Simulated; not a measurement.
# MnS, r2SCAN: a self-consistent calculation at fixed positions

Program: an electronic-structure code (development build), plane waves with its own PAW datasets. The cell is a known structure type with other elements put in, then strained and with its atoms displaced. It was generated, and needn't be a real material.

## Input

Lengths are in Å, energies in eV and positions fractional. Keys for the starting density, mixing and convergence are left out.

```yaml
crystal:
  lattice:
    - [-0.073126, 2.791216, 2.540482]
    - [2.731543, -0.127224, 2.59458]
    - [2.701742, 2.815513, -0.097423]
  atoms:
    - { symbol: Mn, position: [0.000616, 0.973202, 0.024986] }
    - { symbol: S, position: [0.240353, 0.266141, 0.270762] }
kpoints:
  mp_grid: { grid: [6, 6, 6], shift: [0.5, 0.5, 0.0] }
magnetization:
  spin_polarized: false
scf:
  occupations: { method: fermi_dirac }
  lower_state_search: "off"
hamiltonian:
  pseudopotentials: { kind: paw }
  xc: r2scan
basis:
  ecutwfc: 500
```

## Result

- Free energy: -4809.1942 eV per cell, -2404.5971 eV per atom (its zero depends on the PAW datasets)
- Energy extrapolated to zero smearing: -4809.1609 eV per cell
- Valence electrons: 21
- k-points at the start of the run: 108
- Spin: not polarised

Electrons near each atom are the smooth valence density's integral over a sphere (radii in Å: Mn 1.40, S 1.32). The spheres may overlap, only waves up to 11 Å⁻¹ are summed, and the values aren't ionic charges.

| Atom | Electrons |
|---|---|
| Mn 1 | 14.33 |
| S 2 | 5.41 |

Long-wave Fourier components of the smooth valence density, as its integral over the cell times exp(-iG·r), in electrons:

| h k l | d, Å | Re | Im |
|---|---|---|---|
| 0 1 0 | 3.240 | 10.4 | -1.14 |
| 0 0 1 | 3.201 | 10.2 | -4.56 |
| 1 0 0 | 3.158 | 10.8 | -2.89 |
| 1 1 1 | 3.050 | 10.9 | 2.71 |
| 1 0 1 | 2.862 | 7.59 | -1.47 |
| 0 1 1 | 2.752 | 7.71 | 0.59 |
| 1 1 0 | 2.613 | 7.44 | 1.62 |
| 1 -1 0 | 2.022 | 8.27 | -1.18 |
| 0 1 -1 | 1.986 | 7.81 | 2.41 |
| 1 1 2 | 1.948 | 7.89 | -1.29 |
| 1 0 -1 | 1.912 | 7.70 | 1.21 |
| 1 2 1 | 1.878 | 7.43 | 1.10 |
| 2 1 1 | 1.878 | 7.59 | -0.03 |
| 1 -1 1 | 1.748 | 6.16 | -2.34 |

This state isn't known to be the ground state.
